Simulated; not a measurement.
# Ge4Rh8F, r2SCAN: a self-consistent calculation at fixed positions

Program: an electronic-structure code (development build), plane waves with its own PAW datasets. The cell is a crystal's, with a point defect. It was generated, and needn't be a real material.

## Input

Lengths are in Å, energies in eV and positions fractional. Keys for the starting density, mixing and convergence are left out.

```yaml
crystal:
  lattice:
    - [7.666266, 0.000437, -0.009453]
    - [0.000314, 5.520265, 0.007407]
    - [-0.004995, 0.005447, 4.066204]
  atoms:
    - { symbol: Ge, position: [0.635261, 0.691506, 0.263391] }
    - { symbol: Ge, position: [0.382869, 0.294243, 0.765655] }
    - { symbol: Ge, position: [0.101389, 0.778697, 0.735732] }
    - { symbol: Ge, position: [0.895225, 0.219178, 0.270059] }
    - { symbol: Rh, position: [0.216599, 0.01703, 0.292962] }
    - { symbol: Rh, position: [0.804536, 0.957196, 0.735684] }
    - { symbol: Rh, position: [0.691049, 0.479545, 0.74872] }
    - { symbol: Rh, position: [0.29288, 0.534761, 0.255038] }
    - { symbol: Rh, position: [0.566631, 0.165498, 0.261213] }
    - { symbol: Rh, position: [0.437698, 0.834555, 0.768594] }
    - { symbol: Rh, position: [0.066267, 0.295854, 0.764543] }
    - { symbol: Rh, position: [0.936617, 0.666022, 0.233158] }
    - { symbol: F, position: [0.735056, 0.927774, 0.275225] }
kpoints:
  mp_grid: { grid: [3, 3, 5], shift: [0.5, 0.5, 0.0] }
magnetization:
  spin_polarized: false
scf:
  occupations: { method: methfessel_paxton, width: 0.0256 }
  lower_state_search: "off"
hamiltonian:
  pseudopotentials: { kind: paw }
  xc: r2scan
total_charge: -1
basis:
  ecutwfc: 500
```

## Result

- Free energy: -69318.2532 eV per cell, -5332.1733 eV per atom (its zero depends on the PAW datasets)
- Energy extrapolated to zero smearing: -69318.2532 eV per cell
- Valence electrons: 200
- k-points at the start of the run: 23
- Spin: not polarised

Electrons near each atom are the smooth valence density's integral over a sphere (radii in Å: Ge 1.40, Rh 1.40, F 0.96). The spheres may overlap, only waves up to 11 Å⁻¹ are summed, and the values aren't ionic charges.

| Atom | Electrons |
|---|---|
| Ge 1 | 15.41 |
| Ge 2 | 13.42 |
| Ge 3 | 13.42 |
| Ge 4 | 13.54 |
| Rh 5 | 16.46 |
| Rh 6 | 16.79 |
| Rh 7 | 16.59 |
| Rh 8 | 16.40 |
| Rh 9 | 16.87 |
| Rh 10 | 16.48 |
| Rh 11 | 16.56 |
| Rh 12 | 16.77 |
| F 13 | 7.36 |

Long-wave Fourier components of the smooth valence density, as its integral over the cell times exp(-iG·r), in electrons:

| h k l | d, Å | Re | Im |
|---|---|---|---|
| 1 0 0 | 7.666 | 0.56 | 6.89 |
| 0 1 0 | 5.520 | 5.59 | 4.69 |
| 1 1 0 | 4.480 | -4.35 | 3.47 |
| 1 -1 0 | 4.479 | 6.56 | 2.32 |
| 0 0 1 | 4.066 | -5.18 | -5.29 |
| 2 0 0 | 3.833 | -6.73 | -0.86 |
| 1 0 -1 | 3.596 | -7.35 | -1.02 |
| 1 0 1 | 3.588 | 5.04 | -0.75 |
| 0 1 1 | 3.278 | -2.87 | -1.55 |
| 0 1 -1 | 3.270 | -7.93 | 1.80 |
| 2 1 0 | 3.149 | 1.70 | -3.92 |
| 2 -1 0 | 3.148 | -7.09 | 8.75 |
| 1 -1 -1 | 3.016 | -0.19 | -4.47 |
| 1 1 1 | 3.012 | 4.73 | 4.62 |

This state isn't known to be the ground state.
